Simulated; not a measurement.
# Tm4HgP2, r2SCAN: a self-consistent calculation at fixed positions

Program: an electronic-structure code (development build), plane waves with its own PAW datasets. The cell is a known structure type with other elements put in, at an estimated volume. It was generated, and needn't be a real material.

## Input

Lengths are in Å, energies in eV and positions fractional. Keys for the starting density, mixing and convergence are left out.

```yaml
crystal:
  lattice:
    - [5.197676, 0.0, 0.0]
    - [-2.598838, 4.501324, 0.0]
    - [0.0, -3.000879, 8.803595]
  atoms:
    - { symbol: Tm, position: [0.2075, 0.415, 0.6225] }
    - { symbol: Tm, position: [0.7925, 0.585, 0.3775] }
    - { symbol: Hg, position: [0.0, 0.0, 0.0] }
    - { symbol: P, position: [0.0933, 0.1866, 0.2799] }
    - { symbol: P, position: [0.9067, 0.8134, 0.7201] }
    - { symbol: Tm, position: [0.4019, 0.8038, 0.2057] }
    - { symbol: Tm, position: [0.5981, 0.1962, 0.7943] }
kpoints:
  mp_grid: { grid: [4, 4, 2], shift: [0.0, 0.0, 0.0] }
magnetization:
  spin_polarized: false
scf:
  occupations: { method: fermi_dirac }
  lower_state_search: standard
hamiltonian:
  pseudopotentials: { kind: paw }
  xc: r2scan
basis:
  ecutwfc: 500
```

## Result

- Free energy: -67037.8302 eV per cell, -9576.8329 eV per atom (its zero depends on the PAW datasets)
- Energy extrapolated to zero smearing: -67037.2134 eV per cell
- Valence electrons: 122
- k-points at the start of the run: 14
- Spin: not polarised

Electrons near each atom are the smooth valence density's integral over a sphere (radii in Å: Tm 1.40, Hg 1.40, P 1.39). The spheres may overlap, only waves up to 11 Å⁻¹ are summed, and the values aren't ionic charges.

| Atom | Electrons |
|---|---|
| Tm 1 | 20.83 |
| Tm 2 | 20.83 |
| Hg 3 | 18.65 |
| P 4 | 4.52 |
| P 5 | 4.52 |
| Tm 6 | 20.78 |
| Tm 7 | 20.78 |

Long-wave Fourier components of the smooth valence density, as its integral over the cell times exp(-iG·r), in electrons:

| h k l | d, Å | Re | Im |
|---|---|---|---|
| 0 0 1 | 8.804 | -2.10 | 0.00 |
| 0 1 -1 | 4.437 | 0.45 | 0.00 |
| 1 0 0 | 4.437 | 0.45 | 0.00 |
| 1 -1 0 | 4.437 | 0.45 | 0.00 |
| 0 0 2 | 4.402 | -20.5 | 0.00 |
| 0 1 0 | 4.261 | -1.53 | 0.00 |
| 1 0 -1 | 4.261 | -1.53 | 0.00 |
| 1 -1 1 | 4.261 | -1.53 | 0.00 |
| 0 1 -2 | 3.719 | 0.40 | 0.00 |
| 1 0 1 | 3.719 | 0.40 | 0.00 |
| 1 -1 -1 | 3.719 | 0.40 | 0.00 |
| 0 1 1 | 3.426 | 75.7 | 0.00 |
| 1 0 -2 | 3.426 | 75.7 | 0.00 |
| 1 -1 2 | 3.426 | 75.7 | 0.00 |

This state isn't known to be the ground state.
